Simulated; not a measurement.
# Br2F8Cs2, PBE: a self-consistent calculation at fixed positions

Program: an electronic-structure code (development build), plane waves with its own PAW datasets. The cell is disordered. It was generated, and needn't be a real material.

## Input

Lengths are in Å, energies in eV and positions fractional. Keys for the starting density, mixing and convergence are left out.

```yaml
crystal:
  lattice:
    - [7.679447, -1.267667, 0.589807]
    - [-0.253187, 6.438987, 0.365181]
    - [1.037999, -0.288947, 5.348544]
  atoms:
    - { symbol: Br, position: [0.345959, 0.458803, 0.378731] }
    - { symbol: Br, position: [0.417575, 0.837301, 0.108285] }
    - { symbol: F, position: [0.375775, 0.58835, 0.765779] }
    - { symbol: F, position: [0.259679, 0.854779, 0.812219] }
    - { symbol: F, position: [0.408374, 0.349176, 0.964064] }
    - { symbol: F, position: [0.272485, 0.124539, 0.203813] }
    - { symbol: F, position: [0.312857, 0.216544, 0.706537] }
    - { symbol: F, position: [0.205557, 0.817193, 0.499626] }
    - { symbol: F, position: [0.150562, 0.591283, 0.200499] }
    - { symbol: F, position: [0.999244, 0.797838, 0.381892] }
    - { symbol: Cs, position: [0.839908, 0.606125, 0.942564] }
    - { symbol: Cs, position: [0.687547, 0.071769, 0.50349] }
kpoints:
  mp_grid: { grid: [3, 3, 4], shift: [0.5, 0.5, 0.0] }
magnetization:
  spin_polarized: false
scf:
  occupations: { method: fermi_dirac }
  lower_state_search: "off"
hamiltonian:
  pseudopotentials: { kind: paw }
  xc: pbe
basis:
  ecutwfc: 420
```

## Result

- Free energy: -23357.5718 eV per cell, -1946.4643 eV per atom (its zero depends on the PAW datasets)
- Energy extrapolated to zero smearing: -23357.3752 eV per cell
- Valence electrons: 88
- k-points at the start of the run: 19
- Spin: not polarised

Electrons near each atom are the smooth valence density's integral over a sphere (radii in Å: Br 1.40, F 0.96, Cs 1.40). The spheres may overlap, only waves up to 11 Å⁻¹ are summed, and the values aren't ionic charges.

| Atom | Electrons |
|---|---|
| Br 1 | 5.68 |
| Br 2 | 5.85 |
| F 3 | 6.51 |
| F 4 | 6.48 |
| F 5 | 6.49 |
| F 6 | 6.51 |
| F 7 | 6.51 |
| F 8 | 6.48 |
| F 9 | 6.58 |
| F 10 | 6.54 |
| Cs 11 | 6.67 |
| Cs 12 | 6.67 |

Long-wave Fourier components of the smooth valence density, as the integral over the cell of the density times exp(-iG·r), in electrons:

| h k l | d, Å | Re | Im |
|---|---|---|---|
| 1 0 0 | 7.360 | -9.16 | -35.4 |
| 0 1 0 | 6.320 | -1.92 | 12.9 |
| 1 -1 0 | 5.362 | -1.99 | -13.0 |
| 0 0 1 | 5.247 | 0.16 | -1.12 |
| 1 0 1 | 4.964 | -7.28 | -11.8 |
| 1 1 0 | 4.377 | 4.21 | 15.3 |
| 0 1 1 | 4.142 | -7.76 | -4.33 |
| 1 -1 1 | 4.083 | 3.17 | 1.49 |
| 0 1 -1 | 3.939 | -12.9 | -1.39 |
| 1 0 -1 | 3.807 | -8.11 | 8.57 |
| 1 1 1 | 3.746 | -3.03 | -3.87 |
| 2 0 0 | 3.680 | -17.9 | 16.2 |
| 2 -1 0 | 3.504 | -13.9 | -12.6 |
| 2 0 1 | 3.497 | -9.26 | 5.79 |

This state isn't known to be the ground state.
